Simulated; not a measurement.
# Au3Yb3In3, PBE +U: a self-consistent calculation at fixed positions

Program: an electronic-structure code (development build), plane waves with its own PAW datasets. The cell is a known structure type with other elements put in, at an estimated volume. It was generated, and needn't be a real material.

## Input

Lengths are in Å, energies in eV and positions fractional. Keys for the starting density, mixing and convergence are left out.

```yaml
crystal:
  lattice:
    - [3.78912929, 6.56296334, 0.0]
    - [-3.78912929, 6.56296334, 0.0]
    - [0.0, 0.0, 3.8497279]
  atoms:
    - { symbol: Au, position: [0.3333, 0.3334, 0.0] }
    - { symbol: Au, position: [0.6667, 0.6666, 0.0] }
    - { symbol: Yb, position: [0.585, 0.415, 0.5] }
    - { symbol: Yb, position: [0.415, 0.0, 0.5] }
    - { symbol: Yb, position: [0.0, 0.585, 0.5] }
    - { symbol: Au, position: [0.0, 0.0, 0.5] }
    - { symbol: In, position: [0.245, 0.755, 0.0] }
    - { symbol: In, position: [0.755, 0.0, 0.0] }
    - { symbol: In, position: [0.0, 0.245, 0.0] }
kpoints:
  mp_grid: { grid: [3, 3, 5], shift: [0.0, 0.0, 0.5] }
magnetization:
  spin_polarized: true
scf:
  occupations: { method: gaussian, width: 0.0234 }
hamiltonian:
  pseudopotentials: { kind: paw }
  xc: pbe
  hubbard:
    projectors: all-electron-ortho-atomic
    sites: [{ species: Yb, l: f, u_eff: 3.84 }]
basis:
  ecutwfc: 420
```

## Result

- Free energy: -97630.6362 eV per cell, -10847.8485 eV per atom (its zero depends on the PAW datasets)
- Energy extrapolated to zero smearing: -97630.6349 eV per cell
- Valence electrons: 168
- k-points at the start of the run: 12
- Spin: collinear, with every site's spin moment under 0.01 μB

Electrons near each atom are the smooth valence density's integral over a sphere (radii in Å: Au 1.40, Yb 1.40, In 1.40). The spheres may overlap, only waves up to 11 Å⁻¹ are summed, and the values aren't ionic charges.

| Atom | Electrons |
|---|---|
| Au 1 | 17.98 |
| Au 2 | 17.98 |
| Yb 3 | 22.18 |
| Yb 4 | 22.18 |
| Yb 5 | 22.18 |
| Au 6 | 18.18 |
| In 7 | 11.66 |
| In 8 | 11.66 |
| In 9 | 11.66 |

Long-wave Fourier components of the smooth valence density, as its integral over the cell times exp(-iG·r), in electrons:

| h k l | d, Å | Re | Im |
|---|---|---|---|
| 0 1 0 | 6.563 | -3.69 | 0.00 |
| 1 0 0 | 6.563 | -3.67 | 0.00 |
| 1 1 0 | 6.563 | -3.67 | 0.00 |
| 0 0 1 | 3.850 | -14.7 | 0.00 |
| 1 -1 0 | 3.789 | 10.2 | -17.7 |
| 1 2 0 | 3.789 | 10.2 | -17.7 |
| 2 1 0 | 3.789 | 10.2 | 17.7 |
| 0 1 1 | 3.321 | -4.20 | 0.00 |
| 0 1 -1 | 3.321 | -4.20 | 0.00 |
| 1 0 1 | 3.321 | -4.19 | 0.00 |
| 1 0 -1 | 3.321 | -4.19 | 0.00 |
| 1 1 1 | 3.321 | -4.19 | 0.00 |
| 1 1 -1 | 3.321 | -4.19 | 0.00 |
| 0 2 0 | 3.281 | 25.9 | 0.00 |

This state isn't known to be the ground state.
